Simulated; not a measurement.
# W2C2, revPBE with spin-orbit coupling: a self-consistent calculation at fixed positions

Program: an electronic-structure code (development build), plane waves with its own PAW datasets. The cell matches entry 2100639 of the Crystallography Open Database, at 1.035 times its volume per atom.

## Input

Lengths are in Å, energies in eV and positions fractional. Keys for the starting density, mixing and convergence are left out.

```yaml
crystal:
  lattice:
    - [1.4685197, 2.54354955, 0.0]
    - [-1.4685197, 2.54354955, 2.86158807]
    - [2.9370394, 0.0, 2.86158807]
  atoms:
    - { symbol: W, position: [0.0, 0.0, 0.0], spin: 1, spin_axis: [0.71625, 0.0, 0.69785] }
    - { symbol: W, position: [0.5, 0.5, 0.5], spin: 1, spin_axis: [0.71625, 0.0, 0.69785] }
    - { symbol: C, position: [0.25, 0.0833, 0.4167] }
    - { symbol: C, position: [0.75, 0.5833, 0.9167] }
kpoints:
  mp_grid: { grid: [7, 5, 5], shift: [0.0, 0.0, 0.0] }
magnetization:
  noncollinear: true
  spin_orbit: true
scf:
  occupations: { method: fermi_dirac }
hamiltonian:
  pseudopotentials: { kind: paw_fr }
  xc: revpbe
basis:
  ecutwfc: 420
```

## Result

- Free energy: -21341.2134 eV per cell, -5335.3034 eV per atom (its zero depends on the PAW datasets)
- Energy extrapolated to zero smearing: -21341.2035 eV per cell
- Valence electrons: 36
- k-points at the start of the run: 175
- Spin: spinor wavefunctions, with every site's spin moment under 0.01 μB

Electrons near each atom are the smooth valence density's integral over a sphere (radii in Å: W 1.40, C 1.06). The spheres may overlap, only waves up to 11 Å⁻¹ are summed, and the values aren't ionic charges.

| Atom | Electrons |
|---|---|
| W 1 | 12.86 |
| W 2 | 12.86 |
| C 3 | 4.03 |
| C 4 | 4.03 |

Long-wave Fourier components of the smooth valence density, as its integral over the cell times exp(-iG·r), in electrons:

| h k l | d, Å | Re | Im |
|---|---|---|---|
| 0 1 1 | 2.862 | 9.31 | 0.00 |
| 0 1 -1 | 2.544 | 9.83 | 3.27 |
| 1 0 1 | 2.544 | 9.84 | 3.27 |
| 1 1 0 | 2.543 | 9.84 | -3.27 |
| 0 2 0 | 1.901 | 8.00 | -1.86 |
| 1 -1 0 | 1.901 | 8.00 | -1.86 |
| 0 0 2 | 1.901 | 8.00 | 1.86 |
| 1 1 2 | 1.901 | 8.00 | -1.87 |
| 1 0 -1 | 1.901 | 8.00 | 1.86 |
| 1 2 1 | 1.901 | 8.00 | 1.87 |
| 1 -1 2 | 1.468 | 4.27 | 0.00 |
| 1 2 -1 | 1.468 | 4.27 | 0.00 |
| 2 1 1 | 1.468 | 4.27 | 0.00 |
| 0 2 2 | 1.431 | 3.84 | 0.00 |

This state isn't known to be the ground state.
